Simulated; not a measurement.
# Sc2In2Ag4LiZnP, r2SCAN: a self-consistent calculation at fixed positions

Program: an electronic-structure code (development build), plane waves with its own PAW datasets. The cell is a stack of two films. It was generated, and needn't be a real material.

## Input

Lengths are in Å, energies in eV and positions fractional. Keys for the starting density, mixing and convergence are left out.

```yaml
crystal:
  lattice:
    - [4.366508, -0.000835, 0.041861]
    - [2.182531, 3.912856, 0.199688]
    - [0.116519, 0.574543, 12.745416]
  atoms:
    - { symbol: Sc, position: [0.459817, 0.171983, 0.046709] }
    - { symbol: Sc, position: [0.853623, 0.449208, 0.417509] }
    - { symbol: In, position: [0.128503, 0.885328, 0.224313] }
    - { symbol: In, position: [0.461397, 0.18342, 0.580389] }
    - { symbol: Ag, position: [0.508795, 0.196338, 0.304329] }
    - { symbol: Ag, position: [0.824878, 0.488509, 0.687045] }
    - { symbol: Ag, position: [0.856116, 0.487396, 0.132841] }
    - { symbol: Ag, position: [0.140033, 0.807672, 0.49792] }
    - { symbol: Li, position: [0.39821, 0.785708, 0.826381] }
    - { symbol: Zn, position: [0.033414, 0.508909, 0.928315] }
    - { symbol: P, position: [0.712699, 0.11236, 0.87492] }
kpoints:
  mp_grid: { grid: [5, 5, 2], shift: [0.5, 0.0, 0.5] }
magnetization:
  spin_polarized: false
scf:
  occupations: { method: fermi_dirac }
  lower_state_search: "off"
hamiltonian:
  pseudopotentials: { kind: paw }
  xc: r2scan
basis:
  ecutwfc: 500
```

## Result

- Free energy: -50210.3171 eV per cell, -4564.5743 eV per atom (its zero depends on the PAW datasets)
- Energy extrapolated to zero smearing: -50210.2276 eV per cell
- Valence electrons: 144
- k-points at the start of the run: 25
- Spin: not polarised

Electrons near each atom are the smooth valence density's integral over a sphere (radii in Å: Sc 1.40, In 1.40, Ag 1.40, Li 1.40, Zn 1.40, P 1.39). The spheres may overlap, only waves up to 11 Å⁻¹ are summed, and the values aren't ionic charges.

| Atom | Electrons |
|---|---|
| Sc 1 | 9.79 |
| Sc 2 | 9.48 |
| In 3 | 11.63 |
| In 4 | 11.56 |
| Ag 5 | 18.21 |
| Ag 6 | 18.00 |
| Ag 7 | 18.30 |
| Ag 8 | 18.28 |
| Li 9 | 2.77 |
| Zn 10 | 11.47 |
| P 11 | 4.52 |

Long-wave Fourier components of the smooth valence density, as its integral over the cell times exp(-iG·r), in electrons:

| h k l | d, Å | Re | Im |
|---|---|---|---|
| 0 0 1 | 12.704 | -12.2 | -17.9 |
| 0 0 2 | 6.352 | 3.35 | -13.6 |
| 0 0 3 | 4.235 | -2.49 | 7.99 |
| 0 1 0 | 3.901 | -19.2 | -13.1 |
| 0 1 1 | 3.828 | -17.0 | -17.3 |
| 1 0 0 | 3.813 | 12.1 | 8.81 |
| 1 1 0 | 3.807 | -15.1 | 1.07 |
| 1 1 1 | 3.709 | -9.58 | -11.0 |
| 1 0 -1 | 3.680 | 9.70 | 2.44 |
| 0 1 -1 | 3.638 | -3.67 | 6.48 |
| 1 0 1 | 3.624 | -1.60 | 11.4 |
| 1 1 -1 | 3.588 | -28.0 | 2.45 |
| 0 1 2 | 3.467 | 1.03 | 16.6 |
| 1 1 2 | 3.357 | -18.5 | 18.3 |

This state isn't known to be the ground state.
